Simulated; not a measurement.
# TeY, r2SCAN: a self-consistent calculation at fixed positions

Program: an electronic-structure code (development build), plane waves with its own PAW datasets. The cell is a crystal's, with a point defect. It was generated, and needn't be a real material.

## Input

Lengths are in Å, energies in eV and positions fractional. Keys for the starting density, mixing and convergence are left out.

```yaml
crystal:
  lattice:
    - [-0.055799, 3.13443, 3.191322]
    - [3.009722, -0.041359, 3.176881]
    - [2.913721, 3.023989, 0.054642]
  atoms:
    - { symbol: Te, position: [0.521763, 0.479103, 0.531217] }
    - { symbol: "Y", position: [0.022472, 0.01868, 0.994272] }
kpoints:
  mp_grid: { grid: [5, 5, 5], shift: [0.5, 0.5, 0.5] }
magnetization:
  spin_polarized: false
scf:
  occupations: { method: gaussian, width: 0.102 }
  lower_state_search: "off"
hamiltonian:
  pseudopotentials: { kind: paw }
  xc: r2scan
basis:
  ecutwfc: 500
```

## Result

- Free energy: -10857.5013 eV per cell, -5428.7507 eV per atom (its zero depends on the PAW datasets)
- Energy extrapolated to zero smearing: -10857.4988 eV per cell
- Valence electrons: 27
- k-points at the start of the run: 63
- Spin: not polarised

Electrons near each atom are the smooth valence density's integral over a sphere (radii in Å: Te 1.40, Y 1.40). The spheres may overlap, only waves up to 11 Å⁻¹ are summed, and the values aren't ionic charges.

| Atom | Electrons |
|---|---|
| Te 1 | 14.33 |
| Y 2 | 8.86 |

Long-wave Fourier components of the smooth valence density, as its integral over the cell times exp(-iG·r), in electrons:

| h k l | d, Å | Re | Im |
|---|---|---|---|
| 1 0 0 | 3.626 | -4.59 | 0.60 |
| 0 1 0 | 3.606 | -4.56 | -2.19 |
| 1 1 1 | 3.535 | -4.51 | 0.79 |
| 0 0 1 | 3.454 | -4.33 | 2.30 |
| 1 1 0 | 3.156 | 15.2 | -1.48 |
| 1 0 1 | 3.096 | 14.5 | -3.71 |
| 0 1 1 | 2.987 | 14.4 | -1.03 |
| 2 1 1 | 2.236 | 9.77 | -3.53 |
| 1 -1 0 | 2.205 | 9.90 | -1.88 |
| 0 1 -1 | 2.186 | 9.68 | 1.65 |
| 1 2 1 | 2.184 | 9.83 | -1.58 |
| 1 0 -1 | 2.154 | 9.77 | -0.18 |
| 1 1 2 | 2.098 | 8.91 | -3.04 |
| 2 1 0 | 1.903 | -3.07 | -0.20 |

This state isn't known to be the ground state.
